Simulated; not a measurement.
# Cs2B2H8, r2SCAN: a self-consistent calculation at fixed positions

Program: an electronic-structure code (development build), plane waves with its own PAW datasets. The cell is a known structure type with other elements put in, at an estimated volume. It was generated, and needn't be a real material.

## Input

Lengths are in Å, energies in eV and positions fractional. Keys for the starting density, mixing and convergence are left out.

```yaml
crystal:
  lattice:
    - [0.0, 5.026103, 0.0]
    - [5.026103, 0.0, 0.0]
    - [2.513051, 2.513051, -3.923979]
  atoms:
    - { symbol: Cs, position: [0.2329, 0.2329, 0.5342] }
    - { symbol: Cs, position: [0.7671, 0.7671, 0.4658] }
    - { symbol: B, position: [0.5, 0.0, 0.0] }
    - { symbol: B, position: [0.0, 0.5, 0.0] }
    - { symbol: H, position: [0.4551, 0.2043, 0.8406] }
    - { symbol: H, position: [0.7957, 0.2957, 0.1594] }
    - { symbol: H, position: [0.7043, 0.9551, 0.8406] }
    - { symbol: H, position: [0.0449, 0.5449, 0.1594] }
    - { symbol: H, position: [0.5449, 0.0449, 0.1594] }
    - { symbol: H, position: [0.2043, 0.4551, 0.8406] }
    - { symbol: H, position: [0.2957, 0.7957, 0.1594] }
    - { symbol: H, position: [0.9551, 0.7043, 0.8406] }
kpoints:
  mp_grid: { grid: [4, 4, 5], shift: [0.0, 0.0, 0.5] }
magnetization:
  spin_polarized: false
scf:
  occupations: { method: fermi_dirac, width: 0.0371 }
  lower_state_search: "off"
hamiltonian:
  pseudopotentials: { kind: paw }
  xc: r2scan
basis:
  ecutwfc: 500
```

## Result

- Free energy: -11811.4328 eV per cell, -984.2861 eV per atom (its zero depends on the PAW datasets)
- Energy extrapolated to zero smearing: -11811.4328 eV per cell
- Valence electrons: 32
- k-points at the start of the run: 27
- Spin: not polarised

Electrons near each atom are the smooth valence density's integral over a sphere (radii in Å: Cs 1.40, B 1.15, H 0.66). The spheres may overlap, only waves up to 11 Å⁻¹ are summed, and the values aren't ionic charges.

| Atom | Electrons |
|---|---|
| Cs 1 | 6.86 |
| Cs 2 | 6.86 |
| B 3 | 4.35 |
| B 4 | 4.35 |
| H 5 | 0.93 |
| H 6 | 0.93 |
| H 7 | 0.93 |
| H 8 | 0.93 |
| H 9 | 0.93 |
| H 10 | 0.93 |
| H 11 | 0.93 |
| H 12 | 0.93 |

Long-wave Fourier components of the smooth valence density, as the integral over the cell of the density times exp(-iG·r), in electrons:

| h k l | d, Å | Re | Im |
|---|---|---|---|
| 0 1 0 | 4.232 | 1.07 | 0.00 |
| 0 1 1 | 4.232 | 1.07 | 0.00 |
| 1 0 0 | 4.232 | 1.07 | 0.00 |
| 1 0 1 | 4.232 | 1.07 | 0.00 |
| 0 0 1 | 3.924 | -1.20 | 0.00 |
| 1 1 1 | 3.554 | 0.99 | 0.00 |
| 1 -1 0 | 3.554 | 0.99 | 0.00 |
| 1 -1 1 | 2.634 | -8.22 | 2.22 |
| 1 -1 -1 | 2.634 | -8.22 | -2.22 |
| 1 1 0 | 2.634 | -8.22 | 2.22 |
| 1 1 2 | 2.634 | -8.22 | -2.22 |
| 0 2 1 | 2.513 | 6.20 | 0.00 |
| 2 0 1 | 2.513 | 6.20 | 0.00 |
| 0 1 -1 | 2.321 | -0.88 | 0.00 |

This state isn't known to be the ground state.
